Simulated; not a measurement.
# Cr4As4, PBE: a self-consistent calculation at fixed positions

Program: an electronic-structure code (development build), plane waves with its own PAW datasets. The cell matches entry 9008929 of the Crystallography Open Database, at 0.976 times its volume per atom.

## Input

Lengths are in Å, energies in eV and positions fractional. Keys for the starting density, mixing and convergence are left out.

```yaml
crystal:
  lattice:
    - [6.17146458, 0.0, 0.0]
    - [0.0, 5.69437129, 0.0]
    - [0.0, 0.0, 3.45768652]
  atoms:
    - { symbol: Cr, position: [0.19, 0.01, 0.25], spin: 3, spin_axis: [1.0, 0.0, 0.0] }
    - { symbol: Cr, position: [0.81, 0.99, 0.75], spin: 3, spin_axis: [-0.5, 0.86602, 0.0] }
    - { symbol: Cr, position: [0.69, 0.49, 0.75], spin: 3, spin_axis: [-0.49999, -0.86603, 0.0] }
    - { symbol: Cr, position: [0.31, 0.51, 0.25], spin: 3, spin_axis: [1.0, 1.0e-05, 0.0] }
    - { symbol: As, position: [0.58, 0.2, 0.25] }
    - { symbol: As, position: [0.42, 0.8, 0.75] }
    - { symbol: As, position: [0.08, 0.3, 0.75] }
    - { symbol: As, position: [0.92, 0.7, 0.25] }
kpoints:
  mp_grid: { grid: [3, 3, 5], shift: [0.0, 0.0, 0.5] }
magnetization:
  noncollinear: true
  spin_orbit: false
scf:
  occupations: { method: methfessel_paxton, width: 0.0159 }
hamiltonian:
  pseudopotentials: { kind: paw }
  xc: pbe
basis:
  ecutwfc: 420
```

## Result

- Free energy: -32937.0217 eV per cell, -4117.1277 eV per atom (its zero depends on the PAW datasets)
- Energy extrapolated to zero smearing: -32937.0217 eV per cell
- Valence electrons: 116
- k-points at the start of the run: 15
- Spin: spinor wavefunctions
- Total spin moment of the cell: about (0.1, 0.0, 0.0) μB

Electrons near each atom are the smooth valence density's integral over a sphere (radii in Å: Cr 1.40, As 1.40). The spheres may overlap, only waves up to 11 Å⁻¹ are summed, and the values aren't ionic charges. The spin moments are the program's own, under a smooth weight round each atom that overlaps its neighbours', so an atom can show some of a neighbour's spin and they needn't add up to the total.

| Atom | Electrons | Spin moment (x, y, z), μB |
|---|---|---|
| Cr 1 | 13.57 | 0.84, -1.72, 0.00 |
| Cr 2 | 13.57 | -0.78, 1.75, 0.00 |
| Cr 3 | 13.57 | -0.78, -1.75, 0.00 |
| Cr 4 | 13.57 | 0.85, 1.72, 0.00 |
| As 5 | 14.38 | 0.00, 0.01, 0.00 |
| As 6 | 14.38 | -0.01, -0.01, 0.00 |
| As 7 | 14.38 | -0.01, 0.01, 0.00 |
| As 8 | 14.38 | 0.00, -0.01, 0.00 |

Long-wave Fourier components of the smooth valence density, as its integral over the cell times exp(-iG·r), in electrons:

| h k l | d, Å | Re | Im |
|---|---|---|---|
| 1 1 0 | 4.185 | 3.52 | 0.00 |
| 1 -1 0 | 4.185 | 3.52 | 0.00 |
| 2 0 0 | 3.086 | -5.96 | 0.00 |
| 1 0 1 | 3.017 | -15.6 | 0.00 |
| 1 0 -1 | 3.017 | 15.6 | 0.00 |
| 0 2 0 | 2.847 | 4.43 | 0.00 |
| 2 1 0 | 2.713 | -31.6 | 0.00 |
| 2 -1 0 | 2.713 | 31.6 | 0.00 |
| 1 1 1 | 2.666 | 30.0 | 0.00 |
| 1 1 -1 | 2.666 | -30.0 | 0.00 |
| 1 -1 1 | 2.666 | -30.0 | 0.00 |
| 1 -1 -1 | 2.666 | 30.0 | 0.00 |
| 1 2 0 | 2.585 | 6.29 | 0.00 |
| 1 -2 0 | 2.585 | -6.29 | 0.00 |

This state isn't known to be the ground state.
